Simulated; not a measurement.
# Te2CuPd, PBE: a self-consistent calculation at fixed positions

Program: an electronic-structure code (development build), plane waves with its own PAW datasets. The cell is a known structure type with other elements put in, then strained and with its atoms displaced. It was generated, and needn't be a real material.

## Input

Lengths are in Å, energies in eV and positions fractional. Keys for the starting density, mixing and convergence are left out.

```yaml
crystal:
  lattice:
    - [2.965515, 0.027056, -0.01068]
    - [0.035121, 3.860736, -0.038188]
    - [-0.023534, -0.064825, 6.931876]
  atoms:
    - { symbol: Te, position: [0.597051, 0.551366, 0.75947] }
    - { symbol: Cu, position: [0.472673, 0.944077, 0.536618] }
    - { symbol: Pd, position: [0.066288, 0.488265, 0.450099] }
    - { symbol: Te, position: [0.933731, 0.024909, 0.219845] }
kpoints:
  mp_grid: { grid: [6, 5, 3], shift: [0.5, 0.5, 0.0] }
magnetization:
  spin_polarized: false
scf:
  occupations: { method: fermi_dirac }
  lower_state_search: "off"
hamiltonian:
  pseudopotentials: { kind: paw }
  xc: pbe
basis:
  ecutwfc: 420
```

## Result

- Free energy: -27556.1893 eV per cell, -6889.0473 eV per atom (its zero depends on the PAW datasets)
- Energy extrapolated to zero smearing: -27556.1529 eV per cell
- Valence electrons: 69
- k-points at the start of the run: 45
- Spin: not polarised

Electrons near each atom are the smooth valence density's integral over a sphere (radii in Å: Te 1.40, Cu 1.40, Pd 1.40). The spheres may overlap, only waves up to 11 Å⁻¹ are summed, and the values aren't ionic charges.

| Atom | Electrons |
|---|---|
| Te 1 | 14.36 |
| Cu 2 | 19.40 |
| Pd 3 | 17.92 |
| Te 4 | 14.31 |

Long-wave Fourier components of the smooth valence density, as its integral over the cell times exp(-iG·r), in electrons:

| h k l | d, Å | Re | Im |
|---|---|---|---|
| 0 0 1 | 6.931 | -29.6 | -0.75 |
| 0 1 0 | 3.860 | 1.83 | 6.33 |
| 0 0 2 | 3.465 | 4.09 | -1.93 |
| 0 1 -1 | 3.400 | 5.76 | 8.21 |
| 0 1 1 | 3.345 | -6.91 | -16.8 |
| 1 0 0 | 2.965 | -2.87 | 1.93 |
| 1 0 -1 | 2.733 | 7.35 | 28.3 |
| 1 0 1 | 2.720 | 2.75 | -13.5 |
| 0 1 -2 | 2.603 | 1.51 | 17.8 |
| 0 1 2 | 2.554 | 5.09 | -13.2 |
| 1 1 0 | 2.372 | -8.31 | -7.39 |
| 1 -1 0 | 2.331 | -7.46 | 8.48 |
| 0 0 3 | 2.310 | -20.1 | -0.24 |
| 1 0 -2 | 2.260 | -6.39 | -18.5 |

This state isn't known to be the ground state.
